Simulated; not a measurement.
# ScMn4Al8, a composed functional: a self-consistent calculation at fixed positions

Program: an electronic-structure code (development build), plane waves with its own PAW datasets. The cell is disordered. It was generated, and needn't be a real material.

## Input

Lengths are in Å, energies in eV and positions fractional. Keys for the starting density, mixing and convergence are left out.

```yaml
crystal:
  lattice:
    - [6.036539, 0.727409, 0.716129]
    - [0.067308, 5.470538, -0.074626]
    - [0.721777, 0.835159, 6.203655]
  atoms:
    - { symbol: Sc, position: [0.969389, 0.380086, 0.921131] }
    - { symbol: Mn, position: [0.513821, 0.727188, 0.634938] }
    - { symbol: Mn, position: [0.703572, 0.036966, 0.806903] }
    - { symbol: Mn, position: [0.285152, 0.782946, 0.338222] }
    - { symbol: Mn, position: [0.924109, 0.920097, 0.193183] }
    - { symbol: Al, position: [0.792004, 0.387119, 0.393465] }
    - { symbol: Al, position: [0.644306, 0.690113, 0.103351] }
    - { symbol: Al, position: [0.92526, 0.684348, 0.569322] }
    - { symbol: Al, position: [0.326172, 0.559418, 0.006546] }
    - { symbol: Al, position: [0.288628, 0.998509, 0.920955] }
    - { symbol: Al, position: [0.107931, 0.069506, 0.617754] }
    - { symbol: Al, position: [0.174241, 0.225216, 0.24349] }
    - { symbol: Al, position: [0.397248, 0.342889, 0.466676] }
kpoints:
  mp_grid: { grid: [3, 4, 3], shift: [0.5, 0.0, 0.5] }
magnetization:
  spin_polarized: false
scf:
  occupations: { method: fermi_dirac }
  lower_state_search: "off"
hamiltonian:
  pseudopotentials: { kind: paw }
  xc: { exchange: rpw86, correlation: pbe }
basis:
  ecutwfc: 420
```

## Result

- Free energy: -22226.4139 eV per cell, -1709.7241 eV per atom (its zero depends on the PAW datasets)
- Energy extrapolated to zero smearing: -22226.1404 eV per cell
- Valence electrons: 95
- k-points at the start of the run: 19
- Spin: not polarised

Electrons near each atom are the smooth valence density's integral over a sphere (radii in Å: Sc 1.40, Mn 1.40, Al 1.40). The spheres may overlap, only waves up to 11 Å⁻¹ are summed, and the values aren't ionic charges.

| Atom | Electrons |
|---|---|
| Sc 1 | 9.90 |
| Mn 2 | 14.56 |
| Mn 3 | 14.44 |
| Mn 4 | 14.94 |
| Mn 5 | 14.50 |
| Al 6 | 2.44 |
| Al 7 | 2.55 |
| Al 8 | 2.51 |
| Al 9 | 2.56 |
| Al 10 | 2.66 |
| Al 11 | 2.68 |
| Al 12 | 2.88 |
| Al 13 | 2.35 |

Long-wave Fourier components of the smooth valence density, as its integral over the cell times exp(-iG·r), in electrons:

| h k l | d, Å | Re | Im |
|---|---|---|---|
| 0 0 1 | 6.085 | 0.24 | 1.20 |
| 1 0 0 | 5.905 | 1.42 | 5.26 |
| 0 1 0 | 5.402 | 17.1 | 22.1 |
| 1 0 1 | 4.835 | -0.24 | -4.58 |
| 0 1 1 | 4.239 | 13.8 | -18.6 |
| 1 1 0 | 4.210 | 12.3 | -4.20 |
| 1 1 1 | 3.925 | -2.75 | -5.65 |
| 0 1 -1 | 3.866 | -7.00 | -12.4 |
| 1 0 -1 | 3.818 | 32.1 | 26.5 |
| 1 -1 0 | 3.795 | -6.29 | 24.1 |
| 1 -1 1 | 3.349 | -17.5 | -6.27 |
| 1 1 -1 | 3.131 | -11.7 | 26.2 |
| 1 -1 -1 | 3.105 | 18.4 | 7.72 |
| 0 0 2 | 3.042 | -16.8 | 3.92 |

This state isn't known to be the ground state.
